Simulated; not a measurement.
# O4K2Ni2, r2SCAN +U: a self-consistent calculation at fixed positions

Program: an electronic-structure code (development build), plane waves with its own PAW datasets. The cell is a known structure type with other elements put in, then strained and with its atoms displaced. It was generated, and needn't be a real material.

## Input

Lengths are in Å, energies in eV and positions fractional. Keys for the starting density, mixing and convergence are left out.

```yaml
crystal:
  lattice:
    - [3.920494, -0.016929, 0.027357]
    - [-0.016929, 3.833947, 0.02643]
    - [0.056766, 0.054844, 7.660098]
  atoms:
    - { symbol: O, position: [0.73618, 0.254859, 0.001612] }
    - { symbol: O, position: [0.249142, 0.721528, 0.992652] }
    - { symbol: K, position: [0.21684, 0.262485, 0.651168] }
    - { symbol: K, position: [0.748045, 0.745237, 0.343161] }
    - { symbol: Ni, position: [0.245348, 0.226759, 0.073741], spin: 2.0 }
    - { symbol: Ni, position: [0.777764, 0.781704, 0.927559], spin: 2.0 }
    - { symbol: O, position: [0.224586, 0.249453, 0.331821] }
    - { symbol: O, position: [0.752033, 0.740345, 0.693303] }
kpoints:
  mp_grid: { grid: [5, 5, 3], shift: [0.0, 0.5, 0.0] }
magnetization:
  spin_polarized: true
scf:
  occupations: { method: methfessel_paxton, width: 0.1149 }
hamiltonian:
  pseudopotentials: { kind: paw }
  xc: r2scan
  hubbard:
    projectors: all-electron-ortho-atomic
    sites: [{ species: Ni, l: d, u_eff: 1.86 }]
basis:
  ecutwfc: 500
```

## Result

- Free energy: -17046.8222 eV per cell, -2130.8528 eV per atom (its zero depends on the PAW datasets)
- Energy extrapolated to zero smearing: -17046.8225 eV per cell
- Valence electrons: 78
- k-points at the start of the run: 38
- Spin: collinear
- Total spin moment of the cell: about 5.4 μB

Electrons near each atom are the smooth valence density's integral over a sphere (radii in Å: O 0.95, K 1.40, Ni 1.38). The spheres may overlap, only waves up to 11 Å⁻¹ are summed, and the values aren't ionic charges. The spin moments are the program's own, from other spheres that don't overlap.

| Atom | Electrons | Spin moment, μB |
|---|---|---|
| O 1 | 5.70 | 0.20 |
| O 2 | 5.69 | 0.21 |
| K 3 | 7.91 | 0.01 |
| K 4 | 7.87 | 0.01 |
| Ni 5 | 17.72 | 1.64 |
| Ni 6 | 18.10 | 1.73 |
| O 7 | 5.52 | 0.57 |
| O 8 | 5.56 | 0.61 |

Long-wave Fourier components of the smooth valence density, as its integral over the cell times exp(-iG·r), in electrons:

| h k l | d, Å | Re | Im |
|---|---|---|---|
| 0 0 1 | 7.659 | 28.1 | 0.28 |
| 1 0 0 | 3.920 | 4.69 | -0.07 |
| 0 1 0 | 3.833 | 3.04 | -0.31 |
| 0 0 2 | 3.829 | 17.1 | 1.11 |
| 1 0 1 | 3.510 | -10.7 | 1.91 |
| 1 0 -1 | 3.469 | 12.9 | -0.72 |
| 0 1 1 | 3.448 | -8.50 | 0.47 |
| 0 1 -1 | 3.409 | 16.1 | 0.96 |
| 1 0 2 | 2.759 | -21.6 | -0.32 |
| 1 -1 0 | 2.753 | 34.8 | 0.63 |
| 1 1 0 | 2.729 | -33.5 | 1.78 |
| 0 1 2 | 2.729 | -20.6 | -0.48 |
| 1 0 -2 | 2.720 | 22.5 | -2.37 |
| 0 1 -2 | 2.690 | 24.7 | -2.12 |

This state isn't known to be the ground state.
